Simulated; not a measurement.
# Ba3Ta2F9, r2SCAN: a self-consistent calculation at fixed positions

Program: an electronic-structure code (development build), plane waves with its own PAW datasets. The cell is a crystal's, with a point defect. It was generated, and needn't be a real material.

## Input

Lengths are in Å, energies in eV and positions fractional. Keys for the starting density, mixing and convergence are left out.

```yaml
crystal:
  lattice:
    - [5.856618, -0.001574, 0.001947]
    - [-2.929667, 5.066128, -0.001574]
    - [0.002392, -0.000852, 7.182919]
  atoms:
    - { symbol: Ba, position: [0.333671, 0.674704, 0.672291] }
    - { symbol: Ba, position: [0.672001, 0.334199, 0.333518] }
    - { symbol: Ba, position: [0.015266, 0.016843, 0.004335] }
    - { symbol: Ta, position: [0.331207, 0.668693, 0.17805] }
    - { symbol: Ta, position: [0.684101, 0.342534, 0.823092] }
    - { symbol: F, position: [0.507523, 0.005101, 0.002049] }
    - { symbol: F, position: [0.008139, 0.494671, 0.004858] }
    - { symbol: F, position: [0.506884, 0.500207, 0.007233] }
    - { symbol: F, position: [0.168881, 0.339623, 0.318125] }
    - { symbol: F, position: [0.655868, 0.8391, 0.324672] }
    - { symbol: F, position: [0.175976, 0.838687, 0.324701] }
    - { symbol: F, position: [0.344835, 0.177528, 0.674135] }
    - { symbol: F, position: [0.831611, 0.661466, 0.672375] }
    - { symbol: F, position: [0.842665, 0.177967, 0.676115] }
kpoints:
  mp_grid: { grid: [4, 4, 3], shift: [0.0, 0.5, 0.5] }
magnetization:
  spin_polarized: false
scf:
  occupations: { method: fermi_dirac }
  lower_state_search: "off"
hamiltonian:
  pseudopotentials: { kind: paw }
  xc: r2scan
basis:
  ecutwfc: 500
```

## Result

- Free energy: -45079.5660 eV per cell, -3219.9690 eV per atom (its zero depends on the PAW datasets)
- Energy extrapolated to zero smearing: -45079.3870 eV per cell
- Valence electrons: 119
- k-points at the start of the run: 24
- Spin: not polarised

Electrons near each atom are the smooth valence density's integral over a sphere (radii in Å: Ba 1.40, Ta 1.40, F 0.96). The spheres may overlap, only waves up to 11 Å⁻¹ are summed, and the values aren't ionic charges.

| Atom | Electrons |
|---|---|
| Ba 1 | 7.41 |
| Ba 2 | 7.40 |
| Ba 3 | 7.43 |
| Ta 4 | 12.05 |
| Ta 5 | 11.95 |
| F 6 | 6.80 |
| F 7 | 6.82 |
| F 8 | 6.79 |
| F 9 | 6.80 |
| F 10 | 6.79 |
| F 11 | 6.79 |
| F 12 | 6.77 |
| F 13 | 6.79 |
| F 14 | 6.79 |

Long-wave Fourier components of the smooth valence density, as its integral over the cell times exp(-iG·r), in electrons:

| h k l | d, Å | Re | Im |
|---|---|---|---|
| 0 0 1 | 7.183 | 12.2 | -0.86 |
| 1 -1 0 | 5.072 | -12.0 | 0.83 |
| 1 0 0 | 5.069 | -9.50 | -0.24 |
| 0 1 0 | 5.065 | -10.8 | -1.19 |
| 1 -1 1 | 4.144 | 11.1 | 0.77 |
| 1 0 1 | 4.143 | -20.2 | 0.70 |
| 1 -1 -1 | 4.142 | -20.1 | 0.78 |
| 1 0 -1 | 4.141 | 12.0 | -1.32 |
| 0 1 -1 | 4.140 | -20.1 | 0.16 |
| 0 1 1 | 4.139 | 10.2 | -1.69 |
| 0 0 2 | 3.591 | -13.4 | -1.47 |
| 1 -1 2 | 2.932 | 6.80 | -1.69 |
| 1 0 2 | 2.931 | -6.06 | 0.47 |
| 0 1 -2 | 2.930 | -4.51 | -1.25 |

This state isn't known to be the ground state.
